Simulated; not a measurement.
# TmMg, PBE: a self-consistent calculation at fixed positions

Program: an electronic-structure code (development build), plane waves with its own PAW datasets. The cell matches entry 1522292 of the Crystallography Open Database, at 1.043 times its volume per atom.

## Input

Lengths are in Å, energies in eV and positions fractional. Keys for the starting density, mixing and convergence are left out.

```yaml
crystal:
  lattice:
    - [3.759498, 0.0, 0.0]
    - [0.0, 3.759498, 0.0]
    - [0.0, 0.0, 3.759498]
  atoms:
    - { symbol: Tm, position: [0.5, 0.5, 0.5] }
    - { symbol: Mg, position: [0.0, 0.0, 0.0] }
kpoints:
  mp_grid: { grid: [5, 5, 5], shift: [0.0, 0.0, 0.0] }
magnetization:
  spin_polarized: false
scf:
  occupations: { method: fermi_dirac }
  lower_state_search: "off"
hamiltonian:
  pseudopotentials: { kind: paw }
  xc: pbe
basis:
  ecutwfc: 420
```

## Result

- Free energy: -14835.4422 eV per cell, -7417.7211 eV per atom (its zero depends on the PAW datasets)
- Energy extrapolated to zero smearing: -14835.2520 eV per cell
- Valence electrons: 33
- k-points at the start of the run: 10
- Spin: not polarised

Electrons near each atom are the smooth valence density's integral over a sphere (radii in Å: Tm 1.40, Mg 1.40). The spheres may overlap, only waves up to 11 Å⁻¹ are summed, and the values aren't ionic charges.

| Atom | Electrons |
|---|---|
| Tm 1 | 20.89 |
| Mg 2 | 8.98 |

Long-wave Fourier components of the smooth valence density, as its integral over the cell times exp(-iG·r), in electrons:

| h k l | d, Å | Re | Im |
|---|---|---|---|
| 0 0 1 | 3.760 | -9.81 | 0.00 |
| 0 1 0 | 3.760 | -9.81 | 0.00 |
| 1 0 0 | 3.760 | -9.81 | 0.00 |
| 0 1 1 | 2.658 | 21.3 | 0.00 |
| 0 1 -1 | 2.658 | 21.3 | 0.00 |
| 1 0 1 | 2.658 | 21.3 | 0.00 |
| 1 0 -1 | 2.658 | 21.3 | 0.00 |
| 1 1 0 | 2.658 | 21.3 | 0.00 |
| 1 -1 0 | 2.658 | 21.3 | 0.00 |
| 1 1 1 | 2.171 | -6.67 | 0.00 |
| 1 1 -1 | 2.171 | -6.67 | 0.00 |
| 1 -1 1 | 2.171 | -6.67 | 0.00 |
| 1 -1 -1 | 2.171 | -6.67 | 0.00 |
| 0 0 2 | 1.880 | 16.5 | 0.00 |

This state isn't known to be the ground state.
